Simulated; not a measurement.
# Br5Ti2I, PBE: a self-consistent calculation at fixed positions

Program: an electronic-structure code (development build), plane waves with its own PAW datasets. The cell is a crystal's, with a point defect. It was generated, and needn't be a real material.

## Input

Lengths are in Å, energies in eV and positions fractional. Keys for the starting density, mixing and convergence are left out.

```yaml
crystal:
  lattice:
    - [6.540767, -0.139884, 0.029616]
    - [3.144065, 5.560983, 0.007397]
    - [3.239856, 1.797153, 6.162224]
  atoms:
    - { symbol: Br, position: [0.054719, 0.954485, 0.800466] }
    - { symbol: Br, position: [0.929191, 0.082202, 0.22962] }
    - { symbol: Br, position: [0.289438, 0.431049, 0.252887] }
    - { symbol: Br, position: [0.715929, 0.621314, 0.72028] }
    - { symbol: Ti, position: [0.329898, 0.857153, 0.987073] }
    - { symbol: Ti, position: [0.656788, 0.174845, 0.981024] }
    - { symbol: Br, position: [0.542982, 0.744762, 0.273492] }
    - { symbol: I, position: [0.374667, 0.232732, 0.762964] }
kpoints:
  mp_grid: { grid: [4, 4, 3], shift: [0.0, 0.5, 0.0] }
magnetization:
  spin_polarized: false
scf:
  occupations: { method: fermi_dirac }
  lower_state_search: "off"
hamiltonian:
  pseudopotentials: { kind: paw }
  xc: pbe
total_charge: 2
basis:
  ecutwfc: 420
```

## Result

- Free energy: -26446.4375 eV per cell, -3305.8047 eV per atom (its zero depends on the PAW datasets)
- Energy extrapolated to zero smearing: -26446.4305 eV per cell
- Valence electrons: 74
- k-points at the start of the run: 24
- Spin: not polarised

Electrons near each atom are the smooth valence density's integral over a sphere (radii in Å: Br 1.40, Ti 1.40, I 1.40). The spheres may overlap, only waves up to 11 Å⁻¹ are summed, and the values aren't ionic charges.

| Atom | Electrons |
|---|---|
| Br 1 | 6.12 |
| Br 2 | 5.94 |
| Br 3 | 5.95 |
| Br 4 | 5.92 |
| Ti 5 | 11.03 |
| Ti 6 | 10.54 |
| Br 7 | 5.89 |
| I 8 | 15.15 |

Long-wave Fourier components of the smooth valence density, as its integral over the cell times exp(-iG·r), in electrons:

| h k l | d, Å | Re | Im |
|---|---|---|---|
| 0 0 1 | 6.150 | 22.0 | 10.6 |
| 1 0 0 | 5.490 | -17.9 | -8.48 |
| 0 1 0 | 5.386 | 12.9 | -9.38 |
| 1 1 1 | 5.318 | 5.97 | -9.29 |
| 1 0 1 | 4.903 | -2.80 | -8.20 |
| 0 1 1 | 4.798 | 22.4 | 0.53 |
| 1 1 0 | 4.745 | 2.74 | 3.00 |
| 1 0 -1 | 3.589 | -11.2 | 3.33 |
| 0 1 -1 | 3.572 | 2.28 | -5.82 |
| 1 1 2 | 3.554 | 10.8 | -2.92 |
| 1 -1 0 | 3.317 | 2.04 | -6.12 |
| 2 1 1 | 3.268 | -8.95 | 7.19 |
| 1 2 1 | 3.194 | 0.27 | 3.82 |
| 1 0 2 | 3.117 | 1.84 | 3.36 |

This state isn't known to be the ground state.
